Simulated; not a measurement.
# PPu, PBE: a self-consistent calculation at fixed positions

Program: an electronic-structure code (development build), plane waves with its own PAW datasets. The cell matches entry 1537739 of the Crystallography Open Database, at 1.035 times its volume per atom.

## Input

Lengths are in Å, energies in eV and positions fractional. Keys for the starting density, mixing and convergence are left out.

```yaml
crystal:
  lattice:
    - [0.0, 2.86467, 2.86467]
    - [2.86467, 0.0, 2.86467]
    - [2.86467, 2.86467, 0.0]
  atoms:
    - { symbol: P, position: [0.5, 0.5, 0.5] }
    - { symbol: Pu, position: [0.0, 0.0, 0.0] }
kpoints:
  mp_grid: { grid: [5, 5, 5], shift: [0.0, 0.0, 0.0] }
magnetization:
  spin_polarized: false
scf:
  occupations: { method: fermi_dirac }
  lower_state_search: "off"
hamiltonian:
  pseudopotentials: { kind: paw }
  xc: pbe
basis:
  ecutwfc: 420
```

## Result

- Free energy: -15827.8234 eV per cell, -7913.9117 eV per atom (its zero depends on the PAW datasets)
- Energy extrapolated to zero smearing: -15827.5605 eV per cell
- Valence electrons: 21
- k-points at the start of the run: 10
- Spin: not polarised

Electrons near each atom are the smooth valence density's integral over a sphere (radii in Å: P 1.39, Pu 1.40). The spheres may overlap, only waves up to 11 Å⁻¹ are summed, and the values aren't ionic charges.

| Atom | Electrons |
|---|---|
| P 1 | 4.62 |
| Pu 2 | 13.15 |

Long-wave Fourier components of the smooth valence density, as the integral over the cell of the density times exp(-iG·r), in electrons:

| h k l | d, Å | Re | Im |
|---|---|---|---|
| 0 0 1 | 3.308 | 6.08 | 0.00 |
| 0 1 0 | 3.308 | 6.08 | 0.00 |
| 1 0 0 | 3.308 | 6.08 | 0.00 |
| 1 1 1 | 3.308 | 6.08 | 0.00 |
| 0 1 1 | 2.865 | 8.47 | 0.00 |
| 1 0 1 | 2.865 | 8.47 | 0.00 |
| 1 1 0 | 2.865 | 8.47 | 0.00 |
| 0 1 -1 | 2.026 | 3.91 | 0.00 |
| 1 0 -1 | 2.026 | 3.91 | 0.00 |
| 1 1 2 | 2.026 | 3.91 | 0.00 |
| 1 -1 0 | 2.026 | 3.91 | 0.00 |
| 1 2 1 | 2.026 | 3.91 | 0.00 |
| 2 1 1 | 2.026 | 3.91 | 0.00 |
| 0 1 2 | 1.728 | 2.26 | 0.00 |

This state isn't known to be the ground state.
